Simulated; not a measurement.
# SmCd, PBE: a self-consistent calculation at fixed positions

Program: an electronic-structure code (development build), plane waves with its own PAW datasets. The cell is a known structure type with other elements put in, then strained and with its atoms displaced. It was generated, and needn't be a real material.

## Input

Lengths are in Å, energies in eV and positions fractional. Keys for the starting density, mixing and convergence are left out.

```yaml
crystal:
  lattice:
    - [4.109172, -0.112908, -0.007052]
    - [-0.112908, 3.969261, -0.043042]
    - [-0.007052, -0.043042, 3.996326]
  atoms:
    - { symbol: Sm, position: [0.541875, 0.479576, 0.490707] }
    - { symbol: Cd, position: [0.011196, 0.03362, 0.983599] }
kpoints:
  mp_grid: { grid: [5, 5, 5], shift: [0.0, 0.0, 0.0] }
magnetization:
  spin_polarized: false
scf:
  occupations: { method: fermi_dirac }
  lower_state_search: "off"
hamiltonian:
  pseudopotentials: { kind: paw }
  xc: pbe
basis:
  ecutwfc: 420
```

## Result

- Free energy: -16494.9606 eV per cell, -8247.4803 eV per atom (its zero depends on the PAW datasets)
- Energy extrapolated to zero smearing: -16494.5308 eV per cell
- Valence electrons: 36
- k-points at the start of the run: 63
- Spin: not polarised

Electrons near each atom are the smooth valence density's integral over a sphere (radii in Å: Sm 1.40, Cd 1.40). The spheres may overlap, only waves up to 11 Å⁻¹ are summed, and the values aren't ionic charges.

| Atom | Electrons |
|---|---|
| Sm 1 | 13.61 |
| Cd 2 | 18.72 |

Long-wave Fourier components of the smooth valence density, as its integral over the cell times exp(-iG·r), in electrons:

| h k l | d, Å | Re | Im |
|---|---|---|---|
| 1 0 0 | 4.104 | 5.28 | 1.76 |
| 0 0 1 | 3.996 | 4.88 | 0.99 |
| 0 1 0 | 3.964 | 4.69 | -4.70 |
| 1 -1 0 | 2.934 | 20.9 | -1.37 |
| 1 0 -1 | 2.869 | 20.7 | -4.87 |
| 1 0 1 | 2.857 | 21.0 | -1.26 |
| 0 1 -1 | 2.845 | 20.5 | -3.42 |
| 0 1 1 | 2.784 | 20.6 | 0.12 |
| 1 1 0 | 2.775 | 20.1 | -4.60 |
| 1 -1 1 | 2.380 | 4.31 | 4.91 |
| 1 -1 -1 | 2.351 | 4.91 | 3.33 |
| 1 1 -1 | 2.299 | 3.55 | -2.78 |
| 1 1 1 | 2.260 | 4.03 | -1.39 |
| 2 0 0 | 2.052 | 14.1 | -4.05 |

This state isn't known to be the ground state.
